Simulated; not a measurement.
# AlFe3, r2SCANh: a self-consistent calculation at fixed positions

Program: an electronic-structure code (development build), plane waves with its own PAW datasets. The cell is a known structure type with other elements put in, at an estimated volume. It was generated, and needn't be a real material.

## Input

Lengths are in Å, energies in eV and positions fractional. Keys for the starting density, mixing and convergence are left out.

```yaml
crystal:
  lattice:
    - [0.0, 4.097652, 0.0]
    - [4.097652, 0.0, 0.0]
    - [2.048826, 2.048826, -3.970035]
  atoms:
    - { symbol: Al, position: [0.0, 0.0, 0.0] }
    - { symbol: Fe, position: [0.5, 0.5, 0.0] }
    - { symbol: Fe, position: [0.25, 0.75, 0.5] }
    - { symbol: Fe, position: [0.75, 0.25, 0.5] }
kpoints:
  mp_grid: { grid: [3, 3, 3], shift: [0, 0, 0] }
magnetization:
  spin_polarized: false
scf:
  occupations: { method: fermi_dirac }
hamiltonian:
  pseudopotentials: { kind: paw }
  xc: r2scanh
basis:
  ecutwfc: 500
```

## Result

The hybrid ran on the mesh above. Its free energy and density were then corrected to a 5×5×5 mesh, by adding the change that an r2SCAN run showed between the two meshes.

- Free energy: -13986.7724 eV per cell, -3496.6931 eV per atom (its zero depends on the PAW datasets)
- Valence electrons: 51
- k-points at the start of the run: 6
- Spin: not polarised

Electrons near each atom are the smooth valence density's integral over a sphere (radii in Å: Al 1.40, Fe 1.40). The spheres may overlap, only waves up to 11 Å⁻¹ are summed, and the values aren't ionic charges.

| Atom | Electrons |
|---|---|
| Al 1 | 1.82 |
| Fe 2 | 15.23 |
| Fe 3 | 15.22 |
| Fe 4 | 15.22 |

Long-wave Fourier components of the smooth valence density, as its integral over the cell times exp(-iG·r), in electrons:

| h k l | d, Å | Re | Im |
|---|---|---|---|
| 0 0 1 | 3.970 | -11.9 | 0.00 |
| 0 1 0 | 3.641 | -11.7 | 0.00 |
| 0 1 1 | 3.641 | -11.7 | 0.00 |
| 1 0 0 | 3.641 | -11.7 | 0.00 |
| 1 0 1 | 3.641 | -11.7 | 0.00 |
| 1 1 1 | 2.897 | -10.8 | 0.00 |
| 1 -1 0 | 2.897 | -10.8 | 0.00 |
| 1 1 0 | 2.340 | 28.7 | 0.00 |
| 1 1 2 | 2.340 | 28.7 | 0.00 |
| 1 -1 1 | 2.340 | 28.7 | 0.00 |
| 1 -1 -1 | 2.340 | 28.7 | 0.00 |
| 0 1 2 | 2.223 | -9.27 | 0.00 |
| 0 1 -1 | 2.223 | -9.27 | 0.00 |
| 1 0 2 | 2.223 | -9.27 | 0.00 |

This state isn't known to be the ground state.
